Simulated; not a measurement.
# KOsF3, a composed functional: a self-consistent calculation at fixed positions

Program: an electronic-structure code (development build), plane waves with its own PAW datasets. The cell is a known structure type with other elements put in, at an estimated volume. It was generated, and needn't be a real material.

## Input

Lengths are in Å, energies in eV and positions fractional. Keys for the starting density, mixing and convergence are left out.

```yaml
crystal:
  lattice:
    - [3.925278, 0.0, 0.0]
    - [0.0, 3.925278, 0.0]
    - [0.0, 0.0, 3.925278]
  atoms:
    - { symbol: K, position: [0.5, 0.5, 0.5] }
    - { symbol: Os, position: [0.0, 0.0, 0.0], spin: 2.0 }
    - { symbol: F, position: [0.5, 0.0, 0.0] }
    - { symbol: F, position: [0.0, 0.5, 0.0] }
    - { symbol: F, position: [0.0, 0.0, 0.5] }
kpoints:
  mp_grid: { grid: [3, 3, 3], shift: [0, 0, 0] }
magnetization:
  spin_polarized: true
scf:
  occupations: { method: fermi_dirac }
hamiltonian:
  pseudopotentials: { kind: paw }
  xc: { exchange: pbesol, correlation: pbesol, exx: { coeff: 0.168 } }
basis:
  ecutwfc: 420
```

## Result

The hybrid ran on the mesh above. Its free energy and density were then corrected to a 5×5×5 mesh, by adding the change that a PBEsol run showed between the two meshes.

- Free energy: -15199.2929 eV per cell, -3039.8586 eV per atom (its zero depends on the PAW datasets)
- Valence electrons: 46
- k-points at the start of the run: 4
- Spin: collinear, with every site's spin moment under 0.01 μB

Electrons near each atom are the smooth valence density's integral over a sphere (radii in Å: K 1.40, Os 1.40, F 0.96). The spheres may overlap, only waves up to 11 Å⁻¹ are summed, and the values aren't ionic charges.

| Atom | Electrons |
|---|---|
| K 1 | 7.89 |
| Os 2 | 15.73 |
| F 3 | 6.87 |
| F 4 | 6.87 |
| F 5 | 6.87 |

Long-wave Fourier components of the smooth valence density, as its integral over the cell times exp(-iG·r), in electrons:

| h k l | d, Å | Re | Im |
|---|---|---|---|
| 0 0 1 | 3.925 | 11.2 | 0.00 |
| 0 1 0 | 3.925 | 11.2 | 0.00 |
| 1 0 0 | 3.925 | 11.2 | 0.00 |
| 0 1 1 | 2.776 | 7.89 | 0.00 |
| 0 1 -1 | 2.776 | 7.89 | 0.00 |
| 1 0 1 | 2.776 | 7.89 | 0.00 |
| 1 0 -1 | 2.776 | 7.89 | 0.00 |
| 1 1 0 | 2.776 | 7.89 | 0.00 |
| 1 -1 0 | 2.776 | 7.89 | 0.00 |
| 1 1 1 | 2.266 | -10.6 | 0.00 |
| 1 1 -1 | 2.266 | -10.6 | 0.00 |
| 1 -1 1 | 2.266 | -10.6 | 0.00 |
| 1 -1 -1 | 2.266 | -10.6 | 0.00 |
| 0 0 2 | 1.963 | 19.4 | 0.00 |

This state isn't known to be the ground state.
